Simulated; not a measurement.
# Cd6Au2Se4, a composed functional: a self-consistent calculation at fixed positions

Program: an electronic-structure code (development build), plane waves with its own PAW datasets. The cell is a known structure type with other elements put in, at an estimated volume. It was generated, and needn't be a real material.

## Input

Lengths are in Å, energies in eV and positions fractional. Keys for the starting density, mixing and convergence are left out.

```yaml
crystal:
  lattice:
    - [4.056384, 2.34195, 5.494776]
    - [-4.056384, 2.34195, 5.494776]
    - [0.0, -4.683909, 5.494776]
  atoms:
    - { symbol: Cd, position: [0.9617, 0.5383, 0.25] }
    - { symbol: Cd, position: [0.25, 0.9617, 0.5383] }
    - { symbol: Cd, position: [0.5383, 0.25, 0.9617] }
    - { symbol: Cd, position: [0.0383, 0.4617, 0.75] }
    - { symbol: Cd, position: [0.75, 0.0383, 0.4617] }
    - { symbol: Cd, position: [0.4617, 0.75, 0.0383] }
    - { symbol: Au, position: [0.0, 0.0, 0.0] }
    - { symbol: Au, position: [0.5, 0.5, 0.5] }
    - { symbol: Se, position: [0.13329, 0.13329, 0.13329] }
    - { symbol: Se, position: [0.36671, 0.36671, 0.36671] }
    - { symbol: Se, position: [0.86671, 0.86671, 0.86671] }
    - { symbol: Se, position: [0.63329, 0.63329, 0.63329] }
kpoints:
  mp_grid: { grid: [3, 3, 3], shift: [0.5, 0.5, 0.5] }
magnetization:
  spin_polarized: false
scf:
  occupations: { method: fermi_dirac, width: 0.0384 }
  lower_state_search: "off"
hamiltonian:
  pseudopotentials: { kind: paw }
  xc: { exchange: pbe, correlation: lyp }
basis:
  ecutwfc: 420
```

## Result

- Free energy: -97651.7753 eV per cell, -8137.6479 eV per atom (its zero depends on the PAW datasets)
- Energy extrapolated to zero smearing: -97651.7588 eV per cell
- Valence electrons: 222
- k-points at the start of the run: 6
- Spin: not polarised

Electrons near each atom are the smooth valence density's integral over a sphere (radii in Å: Cd 1.40, Au 1.40, Se 1.40). The spheres may overlap, only waves up to 11 Å⁻¹ are summed, and the values aren't ionic charges.

| Atom | Electrons |
|---|---|
| Cd 1 | 18.61 |
| Cd 2 | 18.61 |
| Cd 3 | 18.61 |
| Cd 4 | 18.61 |
| Cd 5 | 18.61 |
| Cd 6 | 18.61 |
| Au 7 | 18.28 |
| Au 8 | 18.28 |
| Se 9 | 15.29 |
| Se 10 | 15.29 |
| Se 11 | 15.29 |
| Se 12 | 15.29 |

Long-wave Fourier components of the smooth valence density, as its integral over the cell times exp(-iG·r), in electrons:

| h k l | d, Å | Re | Im |
|---|---|---|---|
| 0 1 1 | 5.347 | 8.23 | 0.00 |
| 1 1 0 | 5.347 | 8.23 | 0.00 |
| 1 0 1 | 5.347 | 8.23 | 0.00 |
| 1 -1 0 | 4.056 | 36.6 | 0.00 |
| 0 1 -1 | 4.056 | 36.6 | 0.00 |
| 1 0 -1 | 4.056 | 36.6 | 0.00 |
| 1 2 1 | 3.555 | -4.80 | 0.00 |
| 2 1 1 | 3.555 | -4.80 | 0.00 |
| 1 1 2 | 3.555 | -4.80 | 0.00 |
| 0 2 1 | 3.264 | -68.3 | 0.00 |
| 1 2 0 | 3.264 | 68.3 | 0.00 |
| 2 1 0 | 3.264 | -68.3 | 0.00 |
| 0 1 2 | 3.264 | 68.3 | 0.00 |
| 1 0 2 | 3.264 | -68.3 | 0.00 |

This state isn't known to be the ground state.
